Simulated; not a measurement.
# YRh3Ge, a composed functional with spin-orbit coupling: a self-consistent calculation at fixed positions

Program: an electronic-structure code (development build), plane waves with its own PAW datasets. The cell is a known structure type with other elements put in, at an estimated volume. It was generated, and needn't be a real material.

## Input

Lengths are in Å, energies in eV and positions fractional. Keys for the starting density, mixing and convergence are left out.

```yaml
crystal:
  lattice:
    - [4.417777, 0.0, 0.0]
    - [0.0, 4.417777, 0.0]
    - [0.0, 0.0, 4.417777]
  atoms:
    - { symbol: "Y", position: [0.0, 0.0, 0.0] }
    - { symbol: Rh, position: [0.0, 0.5, 0.5] }
    - { symbol: Rh, position: [0.5, 0.0, 0.5] }
    - { symbol: Rh, position: [0.5, 0.5, 0.0] }
    - { symbol: Ge, position: [0.5, 0.5, 0.5] }
kpoints:
  mp_grid: { grid: [2, 2, 2], shift: [0, 0, 0] }
magnetization:
  noncollinear: true
  spin_orbit: true
scf:
  occupations: { method: fermi_dirac }
hamiltonian:
  pseudopotentials: { kind: paw_fr }
  xc:
    exchange: pbe
    correlation: pbe
    exx: [{ coeff: 0.321, omega: 0.909 }, { coeff: 0.072 }]
basis:
  ecutwfc: 420
```

## Result

The hybrid ran on the mesh above. Its free energy and density were then corrected to a 4×4×4 mesh, by adding the change that a PBE run showed between the two meshes.

- Free energy: -27358.3270 eV per cell, -5471.6654 eV per atom (its zero depends on the PAW datasets)
- Valence electrons: 76
- k-points at the start of the run: 4
- Spin: spinor wavefunctions, with every site's spin moment under 0.01 μB

Electrons near each atom are the smooth valence density's integral over a sphere (radii in Å: Y 1.40, Rh 1.40, Ge 1.40). The spheres may overlap, only waves up to 11 Å⁻¹ are summed, and the values aren't ionic charges.

| Atom | Electrons |
|---|---|
| Y 1 | 8.71 |
| Rh 2 | 16.54 |
| Rh 3 | 16.54 |
| Rh 4 | 16.54 |
| Ge 5 | 14.73 |

Long-wave Fourier components of the smooth valence density, as its integral over the cell times exp(-iG·r), in electrons:

| h k l | d, Å | Re | Im |
|---|---|---|---|
| 0 0 1 | 4.418 | -17.8 | 0.00 |
| 0 1 0 | 4.418 | -17.8 | 0.00 |
| 1 0 0 | 4.418 | -17.8 | 0.00 |
| 0 1 1 | 3.124 | 4.12 | 0.00 |
| 0 1 -1 | 3.124 | 4.12 | 0.00 |
| 1 0 1 | 3.124 | 4.12 | 0.00 |
| 1 0 -1 | 3.124 | 4.12 | 0.00 |
| 1 1 0 | 3.124 | 4.12 | 0.00 |
| 1 -1 0 | 3.124 | 4.12 | 0.00 |
| 1 1 1 | 2.551 | 23.0 | 0.00 |
| 1 1 -1 | 2.551 | 23.0 | 0.00 |
| 1 -1 1 | 2.551 | 23.0 | 0.00 |
| 1 -1 -1 | 2.551 | 23.0 | 0.00 |
| 0 0 2 | 2.209 | 34.4 | 0.00 |

This state isn't known to be the ground state.
